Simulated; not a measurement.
# O8P2Sc2, a composed functional: a self-consistent calculation at fixed positions

Program: an electronic-structure code (development build), plane waves with its own PAW datasets. The cell is strained, with displaced atoms. It was generated, and needn't be a real material.

## Input

Lengths are in Å, energies in eV and positions fractional. Keys for the starting density, mixing and convergence are left out.

```yaml
crystal:
  lattice:
    - [-3.251041, 3.233111, 2.81601]
    - [3.291158, -3.232424, 2.86076]
    - [3.283047, 3.26443, -2.81523]
  atoms:
    - { symbol: O, position: [0.529707, 0.318787, 0.180805] }
    - { symbol: O, position: [0.082363, 0.404933, 0.306492] }
    - { symbol: O, position: [0.139714, 0.331083, 0.795112] }
    - { symbol: O, position: [0.08626, 0.786712, 0.690838] }
    - { symbol: O, position: [0.220588, 0.901058, 0.312422] }
    - { symbol: O, position: [0.665836, 0.496081, 0.830875] }
    - { symbol: O, position: [0.598533, 0.908817, 0.686228] }
    - { symbol: O, position: [0.642576, 0.829593, 0.192984] }
    - { symbol: P, position: [0.505011, 0.496287, 0.985215] }
    - { symbol: P, position: [0.203899, 0.724155, 0.456003] }
    - { symbol: Sc, position: [0.018387, 0.004056, 0.048601] }
    - { symbol: Sc, position: [0.760681, 0.244789, 0.496936] }
kpoints:
  mp_grid: { grid: [4, 4, 4], shift: [0.0, 0.0, 0.0] }
magnetization:
  spin_polarized: false
scf:
  occupations: { method: fermi_dirac }
  lower_state_search: "off"
hamiltonian:
  pseudopotentials: { kind: paw }
  xc:
    exchange: { pbe: { weight: 1.0, kappa: 0.76, mu: 0.1411 } }
    correlation: pbesol
basis:
  ecutwfc: 420
```

## Result

- Free energy: -10229.2361 eV per cell, -852.4363 eV per atom (its zero depends on the PAW datasets)
- Energy extrapolated to zero smearing: -10229.2361 eV per cell
- Valence electrons: 80
- k-points at the start of the run: 36
- Spin: not polarised

Electrons near each atom are the smooth valence density's integral over a sphere (radii in Å: O 0.95, P 1.39, Sc 1.40). The spheres may overlap, only waves up to 11 Å⁻¹ are summed, and the values aren't ionic charges.

| Atom | Electrons |
|---|---|
| O 1 | 5.86 |
| O 2 | 6.07 |
| O 3 | 5.88 |
| O 4 | 5.84 |
| O 5 | 6.17 |
| O 6 | 6.13 |
| O 7 | 5.73 |
| O 8 | 5.94 |
| P 9 | 10.26 |
| P 10 | 10.35 |
| Sc 11 | 10.02 |
| Sc 12 | 9.99 |

Long-wave Fourier components of the smooth valence density, as the integral over the cell of the density times exp(-iG·r), in electrons:

| h k l | d, Å | Re | Im |
|---|---|---|---|
| 0 0 1 | 4.644 | 0.00 | -3.08 |
| 1 -1 0 | 4.598 | -0.36 | -0.47 |
| 0 1 0 | 4.326 | 3.15 | -2.22 |
| 1 0 0 | 4.275 | 4.37 | 2.74 |
| 0 1 -1 | 4.274 | 1.79 | 4.72 |
| 1 0 -1 | 4.267 | 1.56 | -1.58 |
| 1 -1 -1 | 3.287 | 22.7 | -2.73 |
| 1 -1 1 | 3.249 | 20.9 | -1.77 |
| 1 1 -1 | 2.838 | -0.01 | 0.59 |
| 0 1 1 | 2.627 | -2.18 | -2.88 |
| 1 -2 0 | 2.611 | -2.39 | -0.46 |
| 1 0 1 | 2.606 | -3.54 | 0.28 |
| 1 0 -2 | 2.600 | -1.74 | 2.43 |
| 0 1 -2 | 2.593 | -1.07 | 4.62 |

This state isn't known to be the ground state.
